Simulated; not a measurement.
# Sn4O6, a composed functional: a self-consistent calculation at fixed positions

Program: an electronic-structure code (development build), plane waves with its own PAW datasets. The cell is a known structure type with other elements put in, then strained and with its atoms displaced. It was generated, and needn't be a real material.

## Input

Lengths are in Å, energies in eV and positions fractional. Keys for the starting density, mixing and convergence are left out.

```yaml
crystal:
  lattice:
    - [2.660752, 4.586933, -0.005407]
    - [-2.637404, 4.573453, 0.008401]
    - [-0.019954, -3.051939, 4.66855]
  atoms:
    - { symbol: Sn, position: [0.373174, 0.341471, 0.071145] }
    - { symbol: Sn, position: [0.163988, 0.120671, 0.444028] }
    - { symbol: Sn, position: [0.601769, 0.647662, 0.914211] }
    - { symbol: Sn, position: [0.871549, 0.865449, 0.576199] }
    - { symbol: O, position: [0.542843, 0.947651, 0.725852] }
    - { symbol: O, position: [0.294254, 0.529061, 0.785951] }
    - { symbol: O, position: [0.897178, 0.287536, 0.736962] }
    - { symbol: O, position: [0.520463, 0.001516, 0.23831] }
    - { symbol: O, position: [0.726735, 0.433959, 0.227828] }
    - { symbol: O, position: [0.030558, 0.762252, 0.239677] }
kpoints:
  mp_grid: { grid: [3, 3, 2], shift: [0, 0, 0] }
magnetization:
  spin_polarized: false
scf:
  occupations: { method: fermi_dirac }
hamiltonian:
  pseudopotentials: { kind: paw }
  xc:
    exchange: pbe
    correlation: pbe
    exx: { coeff: 0.403, omega: 0.338 }
basis:
  ecutwfc: 420
```

## Result

The hybrid ran on the mesh above. Its free energy and density were then corrected to a 4×4×4 mesh, by adding the change that a PBE run showed between the two meshes.

- Free energy: -27514.6528 eV per cell, -2751.4653 eV per atom (its zero depends on the PAW datasets)
- Valence electrons: 92
- k-points at the start of the run: 10
- Spin: not polarised

Electrons near each atom are the smooth valence density's integral over a sphere (radii in Å: Sn 1.40, O 0.95). The spheres may overlap, only waves up to 11 Å⁻¹ are summed, and the values aren't ionic charges.

| Atom | Electrons |
|---|---|
| Sn 1 | 12.86 |
| Sn 2 | 12.79 |
| Sn 3 | 13.44 |
| Sn 4 | 12.78 |
| O 5 | 5.92 |
| O 6 | 6.05 |
| O 7 | 5.88 |
| O 8 | 5.96 |
| O 9 | 5.90 |
| O 10 | 5.86 |

Long-wave Fourier components of the smooth valence density, as its integral over the cell times exp(-iG·r), in electrons:

| h k l | d, Å | Re | Im |
|---|---|---|---|
| 0 0 1 | 4.670 | 0.65 | 1.90 |
| 1 0 0 | 4.362 | -5.90 | 1.69 |
| 0 1 0 | 4.356 | 2.05 | 0.81 |
| 1 1 -1 | 4.353 | -1.01 | 0.16 |
| 1 0 -1 | 3.850 | -16.4 | 0.52 |
| 1 1 0 | 3.834 | -6.71 | 0.82 |
| 0 1 -1 | 3.822 | -16.0 | 1.85 |
| 0 1 1 | 2.788 | -24.8 | -2.29 |
| 1 1 -2 | 2.781 | -21.8 | -3.19 |
| 1 0 1 | 2.780 | -23.6 | -1.35 |
| 2 1 -1 | 2.651 | 17.9 | -1.27 |
| 1 -1 0 | 2.649 | 16.5 | -0.21 |
| 1 2 -1 | 2.640 | 18.0 | 0.80 |
| 1 0 -2 | 2.397 | -1.94 | -3.70 |

This state isn't known to be the ground state.
